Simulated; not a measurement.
# LaPd2, a composed functional: a self-consistent calculation at fixed positions

Program: an electronic-structure code (development build), plane waves with its own PAW datasets. The cell is a known structure type with other elements put in, at an estimated volume. It was generated, and needn't be a real material.

## Input

Lengths are in Å, energies in eV and positions fractional. Keys for the starting density, mixing and convergence are left out.

```yaml
crystal:
  lattice:
    - [0.0, 4.12642887, 0.0]
    - [4.12642887, 0.0, 0.0]
    - [2.06321443, 2.06321443, -5.00797403]
  atoms:
    - { symbol: La, position: [0.0, 0.0, 0.0] }
    - { symbol: Pd, position: [0.75, 0.25, 0.5] }
    - { symbol: Pd, position: [0.25, 0.75, 0.5] }
kpoints:
  mp_grid: { grid: [5, 5, 4], shift: [0.0, 0.0, 0.5] }
magnetization:
  spin_polarized: false
scf:
  occupations: { method: fermi_dirac, width: 0.1161 }
  lower_state_search: "off"
hamiltonian:
  pseudopotentials: { kind: paw }
  xc: { exchange: { slater: 0.83, b88: 0.17 }, correlation: lyp }
basis:
  ecutwfc: 420
```

## Result

- Free energy: -19697.8450 eV per cell, -6565.9483 eV per atom (its zero depends on the PAW datasets)
- Energy extrapolated to zero smearing: -19697.7806 eV per cell
- Valence electrons: 47
- k-points at the start of the run: 30
- Spin: not polarised

Electrons near each atom are the smooth valence density's integral over a sphere (radii in Å: La 1.40, Pd 1.40). The spheres may overlap, only waves up to 11 Å⁻¹ are summed, and the values aren't ionic charges.

| Atom | Electrons |
|---|---|
| La 1 | 8.07 |
| Pd 2 | 17.10 |
| Pd 3 | 17.10 |

Long-wave Fourier components of the smooth valence density, as its integral over the cell times exp(-iG·r), in electrons:

| h k l | d, Å | Re | Im |
|---|---|---|---|
| 0 0 1 | 5.008 | -23.5 | 0.00 |
| 0 1 0 | 3.815 | 5.54 | 0.00 |
| 0 1 1 | 3.815 | 5.55 | 0.00 |
| 1 0 0 | 3.815 | 5.54 | 0.00 |
| 1 0 1 | 3.815 | 5.55 | 0.00 |
| 1 -1 0 | 2.918 | -18.8 | 0.00 |
| 1 1 1 | 2.918 | -18.8 | 0.00 |
| 0 1 2 | 2.595 | 3.01 | 0.00 |
| 0 1 -1 | 2.595 | 3.01 | 0.00 |
| 1 0 2 | 2.595 | 3.01 | 0.00 |
| 1 0 -1 | 2.595 | 3.01 | 0.00 |
| 1 1 0 | 2.521 | 22.6 | 0.00 |
| 1 1 2 | 2.521 | 22.6 | 0.00 |
| 1 -1 1 | 2.521 | 22.6 | 0.00 |

This state isn't known to be the ground state.
